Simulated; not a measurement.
# SnTiPd, PBE0 with spin-orbit coupling: a self-consistent calculation at fixed positions

Program: an electronic-structure code (development build), plane waves with its own PAW datasets. The cell is a known structure type with other elements put in, at an estimated volume. It was generated, and needn't be a real material.

## Input

Lengths are in Å, energies in eV and positions fractional. Keys for the starting density, mixing and convergence are left out.

```yaml
crystal:
  lattice:
    - [0.0, 3.080368, 3.080368]
    - [3.080368, 0.0, 3.080368]
    - [3.080368, 3.080368, 0.0]
  atoms:
    - { symbol: Sn, position: [0.5, 0.5, 0.5] }
    - { symbol: Ti, position: [0.0, 0.0, 0.0], spin: 1, spin_axis: [0.70711, 0.70711, 0.0] }
    - { symbol: Pd, position: [0.25, 0.25, 0.25], spin: 1, spin_axis: [0.70711, 0.70711, 0.0] }
kpoints:
  mp_grid: { grid: [3, 3, 3], shift: [0, 0, 0] }
magnetization:
  noncollinear: true
  spin_orbit: true
scf:
  occupations: { method: fermi_dirac }
hamiltonian:
  pseudopotentials: { kind: paw_fr }
  xc: pbe0
basis:
  ecutwfc: 420
```

## Result

The hybrid ran on the mesh above. Its free energy and density were then corrected to a 5×5×5 mesh, by adding the change that a PBE run showed between the two meshes.

- Free energy: -15500.4486 eV per cell, -5166.8162 eV per atom (its zero depends on the PAW datasets)
- Valence electrons: 44
- k-points at the start of the run: 12
- Spin: spinor wavefunctions, with every site's spin moment under 0.01 μB

Electrons near each atom are the smooth valence density's integral over a sphere (radii in Å: Sn 1.40, Ti 1.40, Pd 1.40). The spheres may overlap, only waves up to 11 Å⁻¹ are summed, and the values aren't ionic charges.

| Atom | Electrons |
|---|---|
| Sn 1 | 12.47 |
| Ti 2 | 10.68 |
| Pd 3 | 17.68 |

Long-wave Fourier components of the smooth valence density, as its integral over the cell times exp(-iG·r), in electrons:

| h k l | d, Å | Re | Im |
|---|---|---|---|
| 0 1 0 | 3.557 | -1.22 | -13.1 |
| 1 0 0 | 3.557 | -1.22 | -13.1 |
| 0 0 1 | 3.557 | -1.22 | -13.1 |
| 1 1 1 | 3.557 | -1.22 | 13.1 |
| 0 1 1 | 3.080 | 3.75 | 0.00 |
| 1 0 1 | 3.080 | 3.75 | 0.00 |
| 1 1 0 | 3.080 | 3.75 | 0.00 |
| 1 -1 0 | 2.178 | 19.3 | 0.00 |
| 0 1 -1 | 2.178 | 19.3 | 0.00 |
| 1 0 -1 | 2.178 | 19.3 | 0.00 |
| 1 2 1 | 2.178 | 19.3 | 0.00 |
| 2 1 1 | 2.178 | 19.3 | 0.00 |
| 1 1 2 | 2.178 | 19.3 | 0.00 |
| 1 -1 1 | 1.857 | -0.36 | -6.41 |

This state isn't known to be the ground state.
